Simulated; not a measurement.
# Sc2Pd2Sn2, r2SCAN: a self-consistent calculation at fixed positions

Program: an electronic-structure code (development build), plane waves with its own PAW datasets. The cell is a known structure type with other elements put in, at an estimated volume. It was generated, and needn't be a real material.

## Input

Lengths are in Å, energies in eV and positions fractional. Keys for the starting density, mixing and convergence are left out.

```yaml
crystal:
  lattice:
    - [4.36458105, 0.0, 0.0]
    - [-2.18229002, 3.77983876, 0.0]
    - [0.0, 0.0, 7.04944061]
  atoms:
    - { symbol: Sc, position: [0.0, 0.0, 0.5] }
    - { symbol: Pd, position: [0.6667, 0.3333, 0.2158] }
    - { symbol: Pd, position: [0.6666, 0.3333, 0.7842] }
    - { symbol: Sc, position: [0.0, 0.0, 0.0] }
    - { symbol: Sn, position: [0.3333, 0.6667, 0.297] }
    - { symbol: Sn, position: [0.3334, 0.6667, 0.703] }
kpoints:
  mp_grid: { grid: [5, 5, 3], shift: [0.0, 0.0, 0.5] }
magnetization:
  spin_polarized: false
scf:
  occupations: { method: fermi_dirac, width: 0.1396 }
  lower_state_search: "off"
hamiltonian:
  pseudopotentials: { kind: paw }
  xc: r2scan
basis:
  ecutwfc: 500
```

## Result

- Free energy: -30334.4770 eV per cell, -5055.7462 eV per atom (its zero depends on the PAW datasets)
- Energy extrapolated to zero smearing: -30334.3692 eV per cell
- Valence electrons: 86
- k-points at the start of the run: 24
- Spin: not polarised

Electrons near each atom are the smooth valence density's integral over a sphere (radii in Å: Sc 1.40, Pd 1.40, Sn 1.40). The spheres may overlap, only waves up to 11 Å⁻¹ are summed, and the values aren't ionic charges.

| Atom | Electrons |
|---|---|
| Sc 1 | 9.55 |
| Pd 2 | 17.52 |
| Pd 3 | 17.52 |
| Sc 4 | 9.38 |
| Sn 5 | 12.62 |
| Sn 6 | 12.62 |

Long-wave Fourier components of the smooth valence density, as its integral over the cell times exp(-iG·r), in electrons:

| h k l | d, Å | Re | Im |
|---|---|---|---|
| 0 0 1 | 7.049 | -0.23 | 0.00 |
| 0 1 0 | 3.780 | -8.45 | -6.77 |
| 1 0 0 | 3.780 | -8.46 | 6.77 |
| 1 -1 0 | 3.780 | -8.46 | -6.77 |
| 0 0 2 | 3.525 | -25.0 | 0.00 |
| 0 1 1 | 3.331 | -0.13 | -9.17 |
| 0 1 -1 | 3.331 | -0.13 | -9.17 |
| 1 0 1 | 3.331 | -0.12 | 9.15 |
| 1 0 -1 | 3.331 | -0.13 | 9.18 |
| 1 -1 1 | 3.331 | -0.12 | -9.15 |
| 1 -1 -1 | 3.331 | -0.13 | -9.18 |
| 0 1 2 | 2.578 | 26.0 | 5.81 |
| 0 1 -2 | 2.578 | 26.0 | 5.81 |
| 1 0 2 | 2.578 | 26.0 | -5.81 |

This state isn't known to be the ground state.
